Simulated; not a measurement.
# Gd4C4Si3, a composed functional: a self-consistent calculation at fixed positions

Program: an electronic-structure code (development build), plane waves with its own PAW datasets. The cell is a known structure type with other elements put in, at an estimated volume. It was generated, and needn't be a real material.

## Input

Lengths are in Å, energies in eV and positions fractional. Keys for the starting density, mixing and convergence are left out.

```yaml
crystal:
  lattice:
    - [3.876009, 0.0, 0.0]
    - [-0.016401, 3.915409, 0.0]
    - [-1.488731, -0.742005, 12.518711]
  atoms:
    - { symbol: Gd, position: [0.198, 0.9717, 0.34983] }
    - { symbol: Gd, position: [0.802, 0.0283, 0.65017] }
    - { symbol: Gd, position: [0.6124, 0.4354, 0.13729] }
    - { symbol: Gd, position: [0.3876, 0.5646, 0.86271] }
    - { symbol: C, position: [0.123, 0.927, 0.1202] }
    - { symbol: C, position: [0.877, 0.073, 0.8798] }
    - { symbol: C, position: [0.697, 0.464, 0.3317] }
    - { symbol: C, position: [0.303, 0.536, 0.6683] }
    - { symbol: Si, position: [0.0, 0.0, 0.0] }
    - { symbol: Si, position: [0.74, 0.477, 0.455] }
    - { symbol: Si, position: [0.26, 0.523, 0.545] }
kpoints:
  mp_grid: { grid: [5, 5, 2], shift: [0.5, 0.0, 0.5] }
magnetization:
  spin_polarized: false
scf:
  occupations: { method: fermi_dirac }
  lower_state_search: standard
hamiltonian:
  pseudopotentials: { kind: paw }
  xc: { exchange: r2scan, correlation: pbe }
basis:
  ecutwfc: 500
```

## Result

- Free energy: -40272.5342 eV per cell, -3661.1395 eV per atom (its zero depends on the PAW datasets)
- Energy extrapolated to zero smearing: -40272.2913 eV per cell
- Valence electrons: 100
- k-points at the start of the run: 25
- Spin: not polarised

Electrons near each atom are the smooth valence density's integral over a sphere (radii in Å: Gd 1.40, C 1.06, Si 1.40). The spheres may overlap, only waves up to 11 Å⁻¹ are summed, and the values aren't ionic charges.

| Atom | Electrons |
|---|---|
| Gd 1 | 15.80 |
| Gd 2 | 15.80 |
| Gd 3 | 15.83 |
| Gd 4 | 15.83 |
| C 5 | 3.94 |
| C 6 | 3.94 |
| C 7 | 4.08 |
| C 8 | 4.08 |
| Si 9 | 5.11 |
| Si 10 | 4.75 |
| Si 11 | 4.75 |

Long-wave Fourier components of the smooth valence density, as its integral over the cell times exp(-iG·r), in electrons:

| h k l | d, Å | Re | Im |
|---|---|---|---|
| 0 0 1 | 12.519 | 0.58 | 0.00 |
| 0 0 2 | 6.259 | -9.83 | 0.00 |
| 0 0 3 | 4.173 | 4.22 | 0.00 |
| 0 1 0 | 3.909 | -0.81 | 0.00 |
| 1 0 0 | 3.849 | -7.10 | 0.00 |
| 1 0 -1 | 3.808 | -7.22 | 0.00 |
| 0 1 -1 | 3.795 | -13.7 | 0.00 |
| 0 1 1 | 3.670 | -20.3 | 0.00 |
| 1 0 1 | 3.562 | -14.2 | 0.00 |
| 1 0 -2 | 3.467 | -22.9 | 0.00 |
| 0 1 -2 | 3.407 | 7.56 | 0.00 |
| 0 1 2 | 3.231 | -10.3 | 0.00 |
| 0 0 4 | 3.130 | -43.8 | 0.00 |
| 1 0 2 | 3.118 | 27.0 | 0.00 |

This state isn't known to be the ground state.
